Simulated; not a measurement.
# P2I4, PBE: a self-consistent calculation at fixed positions

Program: an electronic-structure code (development build), plane waves with its own PAW datasets. The cell is a slab in vacuum. It was generated, and needn't be a real material.

## Input

Lengths are in Å, energies in eV and positions fractional. Keys for the starting density, mixing and convergence are left out.

```yaml
crystal:
  lattice:
    - [7.517353, 0.0, 0.0]
    - [-0.522084, 6.939855, 0.0]
    - [0.0, 0.0, 19.97099172]
  atoms:
    - { symbol: P, position: [0.240073, 0.215423, 0.56456618] }
    - { symbol: P, position: [0.103928, 0.928297, 0.54523205] }
    - { symbol: I, position: [0.426496, 0.254762, 0.47176387] }
    - { symbol: I, position: [0.677751, 0.798306, 0.42561732] }
    - { symbol: I, position: [0.94512, 0.353205, 0.53631651] }
    - { symbol: I, position: [0.384468, 0.798066, 0.57438268] }
kpoints:
  mp_grid: { grid: [3, 3, 1], shift: [0.0, 0.0, 0.0] }
magnetization:
  spin_polarized: false
scf:
  occupations: { method: fermi_dirac }
  lower_state_search: "off"
hamiltonian:
  pseudopotentials: { kind: paw }
  xc: pbe
efield:
  axis: 3
  dipole_correction: true
basis:
  ecutwfc: 420
```

## Result

- Free energy: -31561.2843 eV per cell, -5260.2141 eV per atom (its zero depends on the PAW datasets)
- Energy extrapolated to zero smearing: -31561.1975 eV per cell
- Valence electrons: 78
- k-points at the start of the run: 5
- Spin: not polarised

Electrons near each atom are the smooth valence density's integral over a sphere (radii in Å: P 1.39, I 1.40). The spheres may overlap, only waves up to 11 Å⁻¹ are summed, and the values aren't ionic charges.

| Atom | Electrons |
|---|---|
| P 1 | 4.62 |
| P 2 | 4.31 |
| I 3 | 15.13 |
| I 4 | 14.95 |
| I 5 | 15.05 |
| I 6 | 15.05 |

Long-wave Fourier components of the smooth valence density, as its integral over the cell times exp(-iG·r), in electrons:

| h k l | d, Å | Re | Im |
|---|---|---|---|
| 0 0 1 | 19.971 | -71.9 | 4.05 |
| 0 0 2 | 9.986 | 55.5 | -7.09 |
| 1 0 0 | 7.496 | -13.9 | -4.61 |
| 1 0 1 | 7.018 | 22.8 | 9.02 |
| 1 0 -1 | 7.018 | 1.50 | -0.10 |
| 0 1 0 | 6.940 | 3.95 | -0.42 |
| 0 0 3 | 6.657 | -33.6 | 8.49 |
| 0 1 1 | 6.555 | -1.70 | 1.98 |
| 0 1 -1 | 6.555 | -4.15 | 3.34 |
| 1 0 2 | 5.995 | -25.4 | -12.9 |
| 1 0 -2 | 5.995 | 10.4 | 4.74 |
| 0 1 2 | 5.699 | -1.76 | -7.12 |
| 0 1 -2 | 5.699 | 2.24 | -9.92 |
| 1 -1 0 | 5.294 | -1.93 | 8.66 |

This state isn't known to be the ground state.
